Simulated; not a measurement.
# K2Sb2Nb2, r2SCAN: a self-consistent calculation at fixed positions

Program: an electronic-structure code (development build), plane waves with its own PAW datasets. The cell is a known structure type with other elements put in, at an estimated volume. It was generated, and needn't be a real material.

## Input

Lengths are in Å, energies in eV and positions fractional. Keys for the starting density, mixing and convergence are left out.

```yaml
crystal:
  lattice:
    - [4.742884, 0.0, 0.0]
    - [0.0, 4.742884, 0.0]
    - [0.0, 0.0, 8.320795]
  atoms:
    - { symbol: K, position: [0.0, 0.5, 0.656] }
    - { symbol: K, position: [0.5, 0.0, 0.344] }
    - { symbol: Sb, position: [0.0, 0.5, 0.196] }
    - { symbol: Sb, position: [0.5, 0.0, 0.804] }
    - { symbol: Nb, position: [0.0, 0.0, 0.0] }
    - { symbol: Nb, position: [0.5, 0.5, 0.0] }
kpoints:
  mp_grid: { grid: [4, 4, 2], shift: [0.0, 0.0, 0.5] }
magnetization:
  spin_polarized: false
scf:
  occupations: { method: fermi_dirac }
  lower_state_search: "off"
hamiltonian:
  pseudopotentials: { kind: paw }
  xc: r2scan
basis:
  ecutwfc: 500
```

## Result

- Free energy: -25211.4357 eV per cell, -4201.9059 eV per atom (its zero depends on the PAW datasets)
- Energy extrapolated to zero smearing: -25211.3394 eV per cell
- Valence electrons: 74
- k-points at the start of the run: 6
- Spin: not polarised

Electrons near each atom are the smooth valence density's integral over a sphere (radii in Å: K 1.40, Sb 1.40, Nb 1.40). The spheres may overlap, only waves up to 11 Å⁻¹ are summed, and the values aren't ionic charges.

| Atom | Electrons |
|---|---|
| K 1 | 7.85 |
| K 2 | 7.85 |
| Sb 3 | 13.28 |
| Sb 4 | 13.28 |
| Nb 5 | 11.11 |
| Nb 6 | 11.11 |

Long-wave Fourier components of the smooth valence density, as its integral over the cell times exp(-iG·r), in electrons:

| h k l | d, Å | Re | Im |
|---|---|---|---|
| 0 0 1 | 8.321 | 23.9 | 0.00 |
| 0 0 2 | 4.160 | -4.43 | 0.00 |
| 0 1 1 | 4.120 | 0.00 | 10.5 |
| 0 1 -1 | 4.120 | 0.00 | -10.5 |
| 1 0 1 | 4.120 | 0.00 | -10.5 |
| 1 0 -1 | 4.120 | 0.00 | 10.5 |
| 1 1 0 | 3.354 | -15.5 | 0.00 |
| 1 -1 0 | 3.354 | -15.5 | 0.00 |
| 0 1 2 | 3.128 | 0.00 | 21.1 |
| 0 1 -2 | 3.128 | 0.00 | -21.1 |
| 1 0 2 | 3.128 | 0.00 | -21.1 |
| 1 0 -2 | 3.128 | 0.00 | 21.1 |
| 1 1 1 | 3.111 | 13.7 | 0.00 |
| 1 1 -1 | 3.111 | 13.7 | 0.00 |

This state isn't known to be the ground state.
